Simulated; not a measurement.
# NaBiCs2Cl6, Hartree-Fock: a self-consistent calculation at fixed positions

Program: an electronic-structure code (development build), plane waves with its own PAW datasets. The cell is strained, with displaced atoms. It was generated, and needn't be a real material.

## Input

Lengths are in Å, energies in eV and positions fractional. Keys for the starting density, mixing and convergence are left out.

```yaml
crystal:
  lattice:
    - [-0.016479, 5.189215, 5.432602]
    - [5.361174, -0.048121, 5.464243]
    - [5.312228, 5.171911, 0.000825]
  atoms:
    - { symbol: Na, position: [0.992376, 0.025824, 0.974919] }
    - { symbol: Bi, position: [0.520841, 0.488356, 0.482544] }
    - { symbol: Cs, position: [0.210456, 0.214919, 0.269246] }
    - { symbol: Cs, position: [0.812383, 0.749838, 0.726607] }
    - { symbol: Cl, position: [0.748257, 0.241456, 0.238485] }
    - { symbol: Cl, position: [0.252483, 0.759521, 0.260784] }
    - { symbol: Cl, position: [0.282942, 0.730062, 0.764079] }
    - { symbol: Cl, position: [0.798345, 0.18974, 0.774723] }
    - { symbol: Cl, position: [0.253201, 0.251311, 0.751923] }
    - { symbol: Cl, position: [0.732876, 0.726387, 0.241891] }
kpoints:
  mp_grid: { grid: [2, 2, 2], shift: [0, 0, 0] }
magnetization:
  spin_polarized: false
scf:
  occupations: { method: fermi_dirac }
hamiltonian:
  pseudopotentials: { kind: paw }
  xc: hf
basis:
  ecutwfc: 420
```

## Result

The hybrid ran on the mesh above. Its free energy and density were then corrected to a 3×3×3 mesh, by adding the change that a PBE run showed between the two meshes.

- Free energy: -31354.1639 eV per cell, -3135.4164 eV per atom (its zero depends on the PAW datasets)
- Valence electrons: 84
- k-points at the start of the run: 8
- Spin: not polarised

Electrons near each atom are the smooth valence density's integral over a sphere (radii in Å: Na 1.40, Bi 1.40, Cs 1.40, Cl 1.28). The spheres may overlap, only waves up to 11 Å⁻¹ are summed, and the values aren't ionic charges.

| Atom | Electrons |
|---|---|
| Na 1 | 8.73 |
| Bi 2 | 12.46 |
| Cs 3 | 6.67 |
| Cs 4 | 6.67 |
| Cl 5 | 6.31 |
| Cl 6 | 6.31 |
| Cl 7 | 6.28 |
| Cl 8 | 6.37 |
| Cl 9 | 6.30 |
| Cl 10 | 6.33 |

Long-wave Fourier components of the smooth valence density, as the integral over the cell of the density times exp(-iG·r), in electrons:

| h k l | d, Å | Re | Im |
|---|---|---|---|
| 0 1 0 | 6.204 | -1.51 | -1.85 |
| 1 0 0 | 6.156 | -0.24 | 1.42 |
| 1 1 1 | 6.128 | -8.49 | -0.68 |
| 0 0 1 | 6.128 | -3.96 | 0.13 |
| 1 1 0 | 5.448 | 20.1 | -3.41 |
| 0 1 1 | 5.345 | 18.4 | 1.20 |
| 1 0 1 | 5.204 | 19.0 | 4.59 |
| 1 2 1 | 3.827 | 15.5 | -0.43 |
| 1 0 -1 | 3.804 | 14.8 | -3.56 |
| 0 1 -1 | 3.774 | 15.8 | -3.83 |
| 2 1 1 | 3.752 | 14.7 | -0.34 |
| 1 -1 0 | 3.752 | 16.5 | 2.30 |
| 1 1 2 | 3.706 | 15.5 | 7.10 |
| 1 2 0 | 3.280 | -1.03 | -1.91 |

This state isn't known to be the ground state.
